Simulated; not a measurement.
# Yb4Rh4In4, r2SCAN: a self-consistent calculation at fixed positions

Program: an electronic-structure code (development build), plane waves with its own PAW datasets. The cell matches entry 1534750 of the Crystallography Open Database, at 0.994 times its volume per atom.

## Input

Lengths are in Å, energies in eV and positions fractional. Keys for the starting density, mixing and convergence are left out.

```yaml
crystal:
  lattice:
    - [6.91571, 0.0, 0.0]
    - [0.0, 4.133057, 0.0]
    - [0.0, 0.0, 8.473716]
  atoms:
    - { symbol: Yb, position: [0.03783, 0.25, 0.82389] }
    - { symbol: Yb, position: [0.46217, 0.75, 0.32389] }
    - { symbol: Yb, position: [0.53783, 0.25, 0.67611] }
    - { symbol: Yb, position: [0.96217, 0.75, 0.17611] }
    - { symbol: Rh, position: [0.747, 0.25, 0.36568] }
    - { symbol: Rh, position: [0.753, 0.75, 0.86568] }
    - { symbol: Rh, position: [0.247, 0.25, 0.13432] }
    - { symbol: Rh, position: [0.253, 0.75, 0.63432] }
    - { symbol: In, position: [0.1425, 0.25, 0.441] }
    - { symbol: In, position: [0.3575, 0.75, 0.941] }
    - { symbol: In, position: [0.6425, 0.25, 0.059] }
    - { symbol: In, position: [0.8575, 0.75, 0.559] }
kpoints:
  mp_grid: { grid: [3, 4, 2], shift: [0.0, 0.5, 0.0] }
magnetization:
  spin_polarized: false
scf:
  occupations: { method: fermi_dirac }
  lower_state_search: standard
hamiltonian:
  pseudopotentials: { kind: paw }
  xc: r2scan
basis:
  ecutwfc: 500
```

## Result

- Free energy: -103340.4578 eV per cell, -8611.7048 eV per atom (its zero depends on the PAW datasets)
- Energy extrapolated to zero smearing: -103340.1758 eV per cell
- Valence electrons: 216
- k-points at the start of the run: 8
- Spin: not polarised

Electrons near each atom are the smooth valence density's integral over a sphere (radii in Å: Yb 1.40, Rh 1.40, In 1.40). The spheres may overlap, only waves up to 11 Å⁻¹ are summed, and the values aren't ionic charges.

| Atom | Electrons |
|---|---|
| Yb 1 | 22.10 |
| Yb 2 | 22.10 |
| Yb 3 | 22.10 |
| Yb 4 | 22.10 |
| Rh 5 | 16.41 |
| Rh 6 | 16.41 |
| Rh 7 | 16.41 |
| Rh 8 | 16.41 |
| In 9 | 11.68 |
| In 10 | 11.68 |
| In 11 | 11.68 |
| In 12 | 11.68 |

Long-wave Fourier components of the smooth valence density, as its integral over the cell times exp(-iG·r), in electrons:

| h k l | d, Å | Re | Im |
|---|---|---|---|
| 1 0 1 | 5.358 | 12.1 | 0.00 |
| 1 0 -1 | 5.358 | 12.1 | 0.00 |
| 0 0 2 | 4.237 | -24.3 | 0.00 |
| 0 1 1 | 3.715 | 15.1 | 0.00 |
| 0 1 -1 | 3.715 | -15.1 | 0.00 |
| 1 0 2 | 3.613 | -16.9 | 0.00 |
| 1 0 -2 | 3.613 | 16.9 | 0.00 |
| 2 0 0 | 3.458 | 7.50 | 0.00 |
| 1 1 1 | 3.272 | -14.3 | 0.00 |
| 1 1 -1 | 3.272 | -14.3 | 0.00 |
| 1 -1 1 | 3.272 | 14.3 | 0.00 |
| 1 -1 -1 | 3.272 | 14.3 | 0.00 |
| 2 0 1 | 3.202 | 15.3 | 0.00 |
| 2 0 -1 | 3.202 | -15.3 | 0.00 |

This state isn't known to be the ground state.
